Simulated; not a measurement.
# Pd8Bi8, r2SCAN: a self-consistent calculation at fixed positions

Program: an electronic-structure code (development build), plane waves with its own PAW datasets. The cell is strained, with displaced atoms. It was generated, and needn't be a real material.

## Input

Lengths are in Å, energies in eV and positions fractional. Keys for the starting density, mixing and convergence are left out.

```yaml
crystal:
  lattice:
    - [4.572003, 3.784883, -0.015472]
    - [4.34234, -3.507267, 0.024688]
    - [-0.011286, 0.059446, -10.697725]
  atoms:
    - { symbol: Pd, position: [0.107492, 0.898442, 0.734359] }
    - { symbol: Pd, position: [0.889639, 0.120437, 0.218923] }
    - { symbol: Pd, position: [0.663656, 0.331774, 0.728256] }
    - { symbol: Pd, position: [0.344871, 0.64092, 0.231818] }
    - { symbol: Pd, position: [0.396458, 0.150402, 0.551985] }
    - { symbol: Pd, position: [0.61153, 0.862934, 0.059681] }
    - { symbol: Pd, position: [0.848786, 0.599158, 0.551077] }
    - { symbol: Pd, position: [0.140062, 0.405566, 0.0571] }
    - { symbol: Bi, position: [0.115481, 0.899654, 0.005127] }
    - { symbol: Bi, position: [0.887833, 0.114184, 0.502178] }
    - { symbol: Bi, position: [0.641164, 0.363728, 0.997215] }
    - { symbol: Bi, position: [0.340761, 0.648244, 0.498389] }
    - { symbol: Bi, position: [0.405881, 0.143892, 0.281456] }
    - { symbol: Bi, position: [0.601185, 0.875656, 0.775595] }
    - { symbol: Bi, position: [0.857167, 0.59098, 0.278351] }
    - { symbol: Bi, position: [0.14943, 0.40706, 0.776258] }
kpoints:
  mp_grid: { grid: [3, 4, 2], shift: [0.0, 0.5, 0.5] }
magnetization:
  spin_polarized: false
scf:
  occupations: { method: fermi_dirac, width: 0.1191 }
  lower_state_search: "off"
hamiltonian:
  pseudopotentials: { kind: paw }
  xc: r2scan
basis:
  ecutwfc: 500
```

## Result

- Free energy: -155177.8809 eV per cell, -9698.6176 eV per atom (its zero depends on the PAW datasets)
- Energy extrapolated to zero smearing: -155177.7019 eV per cell
- Valence electrons: 264
- k-points at the start of the run: 12
- Spin: not polarised

Electrons near each atom are the smooth valence density's integral over a sphere (radii in Å: Pd 1.40, Bi 1.40). The spheres may overlap, only waves up to 11 Å⁻¹ are summed, and the values aren't ionic charges.

| Atom | Electrons |
|---|---|
| Pd 1 | 17.31 |
| Pd 2 | 17.35 |
| Pd 3 | 17.35 |
| Pd 4 | 17.34 |
| Pd 5 | 17.32 |
| Pd 6 | 17.29 |
| Pd 7 | 17.31 |
| Pd 8 | 17.32 |
| Bi 9 | 12.84 |
| Bi 10 | 12.84 |
| Bi 11 | 12.81 |
| Bi 12 | 12.82 |
| Bi 13 | 12.83 |
| Bi 14 | 12.82 |
| Bi 15 | 12.84 |
| Bi 16 | 12.82 |

Long-wave Fourier components of the smooth valence density, as its integral over the cell times exp(-iG·r), in electrons:

| h k l | d, Å | Re | Im |
|---|---|---|---|
| 0 0 1 | 10.697 | 0.07 | -1.24 |
| 1 0 0 | 5.817 | 1.05 | 1.11 |
| 0 1 0 | 5.471 | -0.43 | -4.73 |
| 0 0 2 | 5.349 | -8.99 | -40.4 |
| 1 0 1 | 5.126 | -1.97 | -2.07 |
| 1 0 -1 | 5.095 | 5.09 | -3.00 |
| 0 1 -1 | 4.890 | -2.49 | -0.50 |
| 0 1 1 | 4.851 | 5.60 | 7.72 |
| 1 1 0 | 4.451 | 3.89 | 2.92 |
| 1 1 -1 | 4.113 | 2.29 | -0.59 |
| 1 1 1 | 4.105 | 0.24 | 1.53 |
| 1 0 2 | 3.951 | 0.66 | -1.93 |
| 1 0 -2 | 3.923 | -4.98 | 1.75 |
| 0 1 -2 | 3.844 | -1.60 | 2.78 |

This state isn't known to be the ground state.
